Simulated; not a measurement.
# CdV3Mn, r2SCAN: a self-consistent calculation at fixed positions

Program: an electronic-structure code (development build), plane waves with its own PAW datasets. The cell is a crystal's, with a point defect. It was generated, and needn't be a real material.

## Input

Lengths are in Å, energies in eV and positions fractional. Keys for the starting density, mixing and convergence are left out.

```yaml
crystal:
  lattice:
    - [5.228608, 0.163847, -0.009383]
    - [0.163847, 5.37448, -0.181831]
    - [-0.009383, -0.181831, 5.278851]
  atoms:
    - { symbol: Cd, position: [0.973842, 0.995556, 0.000994] }
    - { symbol: V, position: [0.519173, 0.99282, 0.476826] }
    - { symbol: V, position: [0.003341, 0.505093, 0.504431] }
    - { symbol: V, position: [0.500147, 0.498045, 0.971317] }
    - { symbol: Mn, position: [0.964118, 0.52196, 0.062601] }
kpoints:
  mp_grid: { grid: [4, 4, 4], shift: [0.5, 0.0, 0.5] }
magnetization:
  spin_polarized: false
scf:
  occupations: { method: methfessel_paxton, width: 0.1017 }
  lower_state_search: "off"
hamiltonian:
  pseudopotentials: { kind: paw }
  xc: r2scan
basis:
  ecutwfc: 500
```

## Result

- Free energy: -20910.2024 eV per cell, -4182.0405 eV per atom (its zero depends on the PAW datasets)
- Energy extrapolated to zero smearing: -20910.2039 eV per cell
- Valence electrons: 74
- k-points at the start of the run: 32
- Spin: not polarised

Electrons near each atom are the smooth valence density's integral over a sphere (radii in Å: Cd 1.40, V 1.40, Mn 1.40). The spheres may overlap, only waves up to 11 Å⁻¹ are summed, and the values aren't ionic charges.

| Atom | Electrons |
|---|---|
| Cd 1 | 18.63 |
| V 2 | 11.34 |
| V 3 | 11.58 |
| V 4 | 11.53 |
| Mn 5 | 14.41 |

Long-wave Fourier components of the smooth valence density, as its integral over the cell times exp(-iG·r), in electrons:

| h k l | d, Å | Re | Im |
|---|---|---|---|
| 0 1 0 | 5.357 | -6.83 | 3.03 |
| 0 0 1 | 5.270 | 18.5 | -4.52 |
| 1 0 0 | 5.221 | 19.1 | 6.90 |
| 0 1 -1 | 3.892 | -5.39 | -0.03 |
| 1 1 0 | 3.860 | -6.13 | 3.23 |
| 1 0 -1 | 3.710 | 14.9 | 8.63 |
| 1 0 1 | 3.708 | 17.3 | -0.61 |
| 0 1 1 | 3.635 | -3.75 | 2.17 |
| 1 -1 0 | 3.629 | -4.94 | -0.80 |
| 1 1 -1 | 3.190 | 29.5 | -5.88 |
| 1 -1 1 | 3.055 | 27.8 | 3.20 |
| 1 1 1 | 3.043 | 28.0 | 7.15 |
| 1 -1 -1 | 2.927 | 29.3 | -8.91 |
| 0 2 0 | 2.679 | 44.1 | -1.51 |

This state isn't known to be the ground state.
